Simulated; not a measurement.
# B2, PBE: a self-consistent calculation at fixed positions

Program: an electronic-structure code (development build), plane waves with its own PAW datasets. The cell is a known structure type with other elements put in, at an estimated volume. It was generated, and needn't be a real material.

## Input

Lengths are in Å, energies in eV and positions fractional. Keys for the starting density, mixing and convergence are left out.

```yaml
crystal:
  lattice:
    - [1.138749, 1.972371, 0.0]
    - [-1.138749, 1.972371, 0.0]
    - [0.0, 0.0, 3.586257]
  atoms:
    - { symbol: B, position: [0.33333, 0.33334, 0.25] }
    - { symbol: B, position: [0.66666, 0.66667, 0.75] }
kpoints:
  mp_grid: { grid: [9, 9, 5], shift: [0.0, 0.0, 0.5] }
magnetization:
  spin_polarized: false
scf:
  occupations: { method: fermi_dirac }
  lower_state_search: "off"
hamiltonian:
  pseudopotentials: { kind: paw }
  xc: pbe
basis:
  ecutwfc: 420
```

## Result

- Free energy: -308.0841 eV per cell, -154.0420 eV per atom (its zero depends on the PAW datasets)
- Energy extrapolated to zero smearing: -308.0746 eV per cell
- Valence electrons: 6
- k-points at the start of the run: 36
- Spin: not polarised

Electrons near each atom are the smooth valence density's integral over a sphere (radii in Å: B 1.15). The spheres may overlap, only waves up to 11 Å⁻¹ are summed, and the values aren't ionic charges.

| Atom | Electrons |
|---|---|
| B 1 | 2.56 |
| B 2 | 2.56 |

Long-wave Fourier components of the smooth valence density, as its integral over the cell times exp(-iG·r), in electrons:

| h k l | d, Å | Re | Im |
|---|---|---|---|
| 0 1 0 | 1.972 | -0.38 | 0.00 |
| 1 0 0 | 1.972 | -0.38 | 0.00 |
| 1 1 0 | 1.972 | -0.38 | 0.00 |
| 0 0 2 | 1.793 | -0.38 | 0.00 |
| 0 1 1 | 1.728 | -0.28 | 0.00 |
| 0 1 -1 | 1.728 | 0.28 | 0.00 |
| 1 0 1 | 1.728 | -0.28 | 0.00 |
| 1 0 -1 | 1.728 | 0.28 | 0.00 |
| 1 1 1 | 1.728 | 0.28 | 0.00 |
| 1 1 -1 | 1.728 | -0.28 | 0.00 |
| 0 1 2 | 1.327 | -0.03 | 0.00 |
| 0 1 -2 | 1.327 | -0.03 | 0.00 |
| 1 0 2 | 1.327 | -0.03 | 0.00 |
| 1 0 -2 | 1.327 | -0.03 | 0.00 |

This state isn't known to be the ground state.
